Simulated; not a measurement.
# Ag2InLu, a composed functional: a self-consistent calculation at fixed positions

Program: an electronic-structure code (development build), plane waves with its own PAW datasets. The cell is a known structure type with other elements put in, then strained and with its atoms displaced. It was generated, and needn't be a real material.

## Input

Lengths are in Å, energies in eV and positions fractional. Keys for the starting density, mixing and convergence are left out.

```yaml
crystal:
  lattice:
    - [0.013812, 3.555809, 3.42569]
    - [3.421995, 0.051299, 3.388203]
    - [3.464939, 3.561266, 0.008355]
  atoms:
    - { symbol: Ag, position: [0.249594, 0.210452, 0.225341] }
    - { symbol: Ag, position: [0.695541, 0.798911, 0.756904] }
    - { symbol: In, position: [0.032306, 0.908811, 0.021439] }
    - { symbol: Lu, position: [0.511023, 0.549453, 0.501306] }
kpoints:
  mp_grid: { grid: [5, 5, 5], shift: [0.5, 0.5, 0.0] }
magnetization:
  spin_polarized: false
scf:
  occupations: { method: fermi_dirac, width: 0.0188 }
  lower_state_search: "off"
hamiltonian:
  pseudopotentials: { kind: paw }
  xc: { exchange: { slater: 0.46, rpw86: 0.54 }, correlation: pbesol }
basis:
  ecutwfc: 420
```

## Result

- Free energy: -35257.4472 eV per cell, -8814.3618 eV per atom (its zero depends on the PAW datasets)
- Energy extrapolated to zero smearing: -35257.4464 eV per cell
- Valence electrons: 76
- k-points at the start of the run: 63
- Spin: not polarised

Electrons near each atom are the smooth valence density's integral over a sphere (radii in Å: Ag 1.40, In 1.40, Lu 1.40). The spheres may overlap, only waves up to 11 Å⁻¹ are summed, and the values aren't ionic charges.

| Atom | Electrons |
|---|---|
| Ag 1 | 18.21 |
| Ag 2 | 18.19 |
| In 3 | 11.60 |
| Lu 4 | 22.97 |

Long-wave Fourier components of the smooth valence density, as the integral over the cell of the density times exp(-iG·r), in electrons:

| h k l | d, Å | Re | Im |
|---|---|---|---|
| 1 1 1 | 4.018 | -15.2 | 8.49 |
| 0 0 1 | 4.006 | -7.53 | -0.93 |
| 1 0 0 | 3.998 | -15.5 | -1.37 |
| 0 1 0 | 3.940 | -2.74 | 10.8 |
| 1 0 1 | 3.532 | -0.46 | -10.6 |
| 0 1 1 | 3.436 | -0.51 | -2.91 |
| 1 1 0 | 3.402 | -2.16 | -7.70 |
| 1 1 2 | 2.483 | 39.9 | -0.07 |
| 2 1 1 | 2.467 | 39.5 | 1.27 |
| 1 -1 0 | 2.443 | 37.4 | 3.10 |
| 0 1 -1 | 2.434 | 39.3 | -2.24 |
| 1 0 -1 | 2.428 | 40.9 | 1.04 |
| 1 2 1 | 2.407 | 33.5 | -2.07 |
| 2 1 2 | 2.133 | -4.62 | 6.50 |

This state isn't known to be the ground state.
